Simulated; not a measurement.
# Gd3In3Rh3, PBE: a self-consistent calculation at fixed positions

Program: an electronic-structure code (development build), plane waves with its own PAW datasets. The cell is a known structure type with other elements put in, at an estimated volume. It was generated, and needn't be a real material.

## Input

Lengths are in Å, energies in eV and positions fractional. Keys for the starting density, mixing and convergence are left out.

```yaml
crystal:
  lattice:
    - [7.53563477, 0.0, 0.0]
    - [-3.76781788, 6.52605165, 0.0]
    - [0.0, 0.0, 3.87643572]
  atoms:
    - { symbol: Gd, position: [0.59458, 0.0, 0.5] }
    - { symbol: Gd, position: [0.40542, 0.40542, 0.5] }
    - { symbol: Gd, position: [0.0, 0.59458, 0.5] }
    - { symbol: In, position: [0.25803, 0.0, 0.0] }
    - { symbol: In, position: [0.74197, 0.74197, 0.0] }
    - { symbol: In, position: [0.0, 0.25803, 0.0] }
    - { symbol: Rh, position: [0.3333, 0.6667, 0.0] }
    - { symbol: Rh, position: [0.6667, 0.3333, 0.0] }
    - { symbol: Rh, position: [0.0, 0.0, 0.5] }
kpoints:
  mp_grid: { grid: [3, 3, 5], shift: [0.0, 0.0, 0.0] }
magnetization:
  spin_polarized: true
scf:
  occupations: { method: fermi_dirac }
hamiltonian:
  pseudopotentials: { kind: paw }
  xc: pbe
basis:
  ecutwfc: 420
```

## Result

- Free energy: -64005.4152 eV per cell, -7111.7128 eV per atom (its zero depends on the PAW datasets)
- Energy extrapolated to zero smearing: -64005.2828 eV per cell
- Valence electrons: 144
- k-points at the start of the run: 23 (the crystal's symmetry wasn't imposed)
- Spin: collinear
- Total spin moment of the cell: about 7.1 μB

Electrons near each atom are the smooth valence density's integral over a sphere (radii in Å: Gd 1.40, In 1.40, Rh 1.40). The spheres may overlap, only waves up to 11 Å⁻¹ are summed, and the values aren't ionic charges. The spin moments are the program's own, from other spheres that don't overlap.

| Atom | Electrons | Spin moment, μB |
|---|---|---|
| Gd 1 | 15.77 | -6.95 |
| Gd 2 | 15.77 | 6.96 |
| Gd 3 | 15.77 | 6.96 |
| In 4 | 11.64 | 0.01 |
| In 5 | 11.64 | 0.00 |
| In 6 | 11.64 | 0.00 |
| Rh 7 | 16.29 | -0.01 |
| Rh 8 | 16.29 | -0.01 |
| Rh 9 | 16.36 | 0.01 |

Long-wave Fourier components of the smooth valence density, as its integral over the cell times exp(-iG·r), in electrons:

| h k l | d, Å | Re | Im |
|---|---|---|---|
| 0 1 0 | 6.526 | -0.04 | 0.00 |
| 1 -1 0 | 6.526 | -0.07 | 0.00 |
| 1 0 0 | 6.526 | -0.05 | 0.00 |
| 0 0 1 | 3.876 | 2.68 | 0.00 |
| 1 -2 0 | 3.768 | 12.1 | 6.37 |
| 1 1 0 | 3.768 | 12.1 | 6.37 |
| 2 -1 0 | 3.768 | 12.2 | -6.37 |
| 0 1 1 | 3.333 | -8.56 | 0.00 |
| 0 1 -1 | 3.333 | -8.56 | 0.00 |
| 1 -1 1 | 3.333 | -8.57 | 0.00 |
| 1 -1 -1 | 3.333 | -8.57 | 0.00 |
| 1 0 1 | 3.333 | -8.56 | 0.00 |
| 1 0 -1 | 3.333 | -8.56 | 0.00 |
| 0 2 0 | 3.263 | 11.4 | 0.00 |

This state isn't known to be the ground state.
